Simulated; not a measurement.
# Rb4Mn2Na2O8, r2SCAN: a self-consistent calculation at fixed positions

Program: an electronic-structure code (development build), plane waves with its own PAW datasets. The cell is strained, with displaced atoms. It was generated, and needn't be a real material.

## Input

Lengths are in Å, energies in eV and positions fractional. Keys for the starting density, mixing and convergence are left out.

```yaml
crystal:
  lattice:
    - [6.033323, 0.029656, 0.022338]
    - [0.030029, 6.140533, 0.018936]
    - [-0.284475, 0.023601, 8.124533]
  atoms:
    - { symbol: Rb, position: [0.289914, 0.250048, 0.51954] }
    - { symbol: Rb, position: [0.717672, 0.734904, 0.490422] }
    - { symbol: Rb, position: [0.861887, 0.259327, 0.828735] }
    - { symbol: Rb, position: [0.149987, 0.731947, 0.183441] }
    - { symbol: Mn, position: [0.796419, 0.256003, 0.261897] }
    - { symbol: Mn, position: [0.213207, 0.745102, 0.748242] }
    - { symbol: Na, position: [0.379264, 0.255413, 0.01463] }
    - { symbol: Na, position: [0.615619, 0.754124, 0.974028] }
    - { symbol: O, position: [0.780592, 0.244208, 0.466626] }
    - { symbol: O, position: [0.185226, 0.738565, 0.520062] }
    - { symbol: O, position: [0.066495, 0.242623, 0.213202] }
    - { symbol: O, position: [0.926852, 0.733193, 0.813335] }
    - { symbol: O, position: [0.625724, 0.030051, 0.188083] }
    - { symbol: O, position: [0.345903, 0.51791, 0.823503] }
    - { symbol: O, position: [0.303569, 0.980834, 0.816424] }
    - { symbol: O, position: [0.613132, 0.467584, 0.18168] }
kpoints:
  mp_grid: { grid: [3, 3, 3], shift: [0.0, 0.0, 0.0] }
magnetization:
  spin_polarized: false
scf:
  occupations: { method: fermi_dirac }
  lower_state_search: "off"
hamiltonian:
  pseudopotentials: { kind: paw }
  xc: r2scan
basis:
  ecutwfc: 500
```

## Result

- Free energy: -28451.6734 eV per cell, -1778.2296 eV per atom (its zero depends on the PAW datasets)
- Energy extrapolated to zero smearing: -28451.4143 eV per cell
- Valence electrons: 132
- k-points at the start of the run: 14
- Spin: not polarised

Electrons near each atom are the smooth valence density's integral over a sphere (radii in Å: Rb 1.40, Mn 1.40, Na 1.40, O 0.95). The spheres may overlap, only waves up to 11 Å⁻¹ are summed, and the values aren't ionic charges.

| Atom | Electrons |
|---|---|
| Rb 1 | 7.48 |
| Rb 2 | 7.47 |
| Rb 3 | 7.45 |
| Rb 4 | 7.46 |
| Mn 5 | 16.63 |
| Mn 6 | 16.59 |
| Na 7 | 8.40 |
| Na 8 | 8.32 |
| O 9 | 5.67 |
| O 10 | 5.57 |
| O 11 | 5.67 |
| O 12 | 5.60 |
| O 13 | 5.58 |
| O 14 | 5.69 |
| O 15 | 5.72 |
| O 16 | 5.61 |

Long-wave Fourier components of the smooth valence density, as its integral over the cell times exp(-iG·r), in electrons:

| h k l | d, Å | Re | Im |
|---|---|---|---|
| 0 0 1 | 8.125 | 8.46 | -0.15 |
| 0 1 0 | 6.140 | -3.44 | -0.88 |
| 1 0 0 | 6.030 | 0.73 | -2.39 |
| 1 0 -1 | 4.917 | -38.9 | -3.52 |
| 0 1 1 | 4.913 | -30.3 | 0.30 |
| 0 1 -1 | 4.884 | 29.7 | 1.14 |
| 1 0 1 | 4.771 | 17.3 | -0.05 |
| 1 1 0 | 4.324 | 19.4 | 0.95 |
| 1 -1 0 | 4.281 | -18.3 | -1.26 |
| 0 0 2 | 4.063 | -17.2 | 4.97 |
| 1 1 -1 | 3.846 | -0.59 | 1.00 |
| 1 -1 -1 | 3.830 | -0.25 | -1.29 |
| 1 1 1 | 3.789 | -11.4 | -1.53 |
| 1 -1 1 | 3.747 | 14.5 | 2.58 |

This state isn't known to be the ground state.
